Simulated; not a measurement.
# As2K6, a composed functional: a self-consistent calculation at fixed positions

Program: an electronic-structure code (development build), plane waves with its own PAW datasets. The cell matches entry 1010297 of the Crystallography Open Database, at 0.988 times its volume per atom.

## Input

Lengths are in Å, energies in eV and positions fractional. Keys for the starting density, mixing and convergence are left out.

```yaml
crystal:
  lattice:
    - [5.75841, 0.0, 0.0]
    - [-2.879205, 4.986931, 0.0]
    - [0.0, 0.0, 10.180296]
  atoms:
    - { symbol: As, position: [0.3333, 0.6667, 0.25] }
    - { symbol: As, position: [0.6666, 0.3333, 0.75] }
    - { symbol: K, position: [0.0, 0.0, 0.25] }
    - { symbol: K, position: [0.0, 0.0, 0.75] }
    - { symbol: K, position: [0.3333, 0.6667, 0.583] }
    - { symbol: K, position: [0.6666, 0.3333, 0.083] }
    - { symbol: K, position: [0.3333, 0.6667, 0.917] }
    - { symbol: K, position: [0.6667, 0.3334, 0.417] }
kpoints:
  mp_grid: { grid: [4, 4, 2], shift: [0.0, 0.0, 0.5] }
magnetization:
  spin_polarized: false
scf:
  occupations: { method: fermi_dirac }
  lower_state_search: "off"
hamiltonian:
  pseudopotentials: { kind: paw }
  xc: { exchange: r2scan, correlation: pbe }
basis:
  ecutwfc: 500
```

## Result

- Free energy: -18987.3137 eV per cell, -2373.4142 eV per atom (its zero depends on the PAW datasets)
- Energy extrapolated to zero smearing: -18987.3131 eV per cell
- Valence electrons: 84
- k-points at the start of the run: 16
- Spin: not polarised

Electrons near each atom are the smooth valence density's integral over a sphere (radii in Å: As 1.40, K 1.40). The spheres may overlap, only waves up to 11 Å⁻¹ are summed, and the values aren't ionic charges.

| Atom | Electrons |
|---|---|
| As 1 | 13.94 |
| As 2 | 13.94 |
| K 3 | 7.86 |
| K 4 | 7.86 |
| K 5 | 7.85 |
| K 6 | 7.85 |
| K 7 | 7.85 |
| K 8 | 7.85 |

Long-wave Fourier components of the smooth valence density, as its integral over the cell times exp(-iG·r), in electrons:

| h k l | d, Å | Re | Im |
|---|---|---|---|
| 0 0 2 | 5.090 | -26.7 | 0.00 |
| 0 1 0 | 4.987 | -13.3 | 0.00 |
| 1 0 0 | 4.987 | -13.3 | -0.01 |
| 1 -1 0 | 4.987 | -13.3 | -0.01 |
| 0 1 1 | 4.479 | 10.6 | 0.00 |
| 0 1 -1 | 4.479 | -10.6 | 0.00 |
| 1 0 1 | 4.479 | -10.6 | -0.01 |
| 1 0 -1 | 4.479 | 10.6 | 0.00 |
| 1 -1 1 | 4.479 | 10.6 | 0.00 |
| 1 -1 -1 | 4.479 | -10.6 | 0.00 |
| 0 1 2 | 3.562 | -6.25 | 0.00 |
| 0 1 -2 | 3.562 | -6.25 | 0.00 |
| 1 0 2 | 3.562 | -6.24 | 0.01 |
| 1 0 -2 | 3.562 | -6.24 | 0.00 |

This state isn't known to be the ground state.
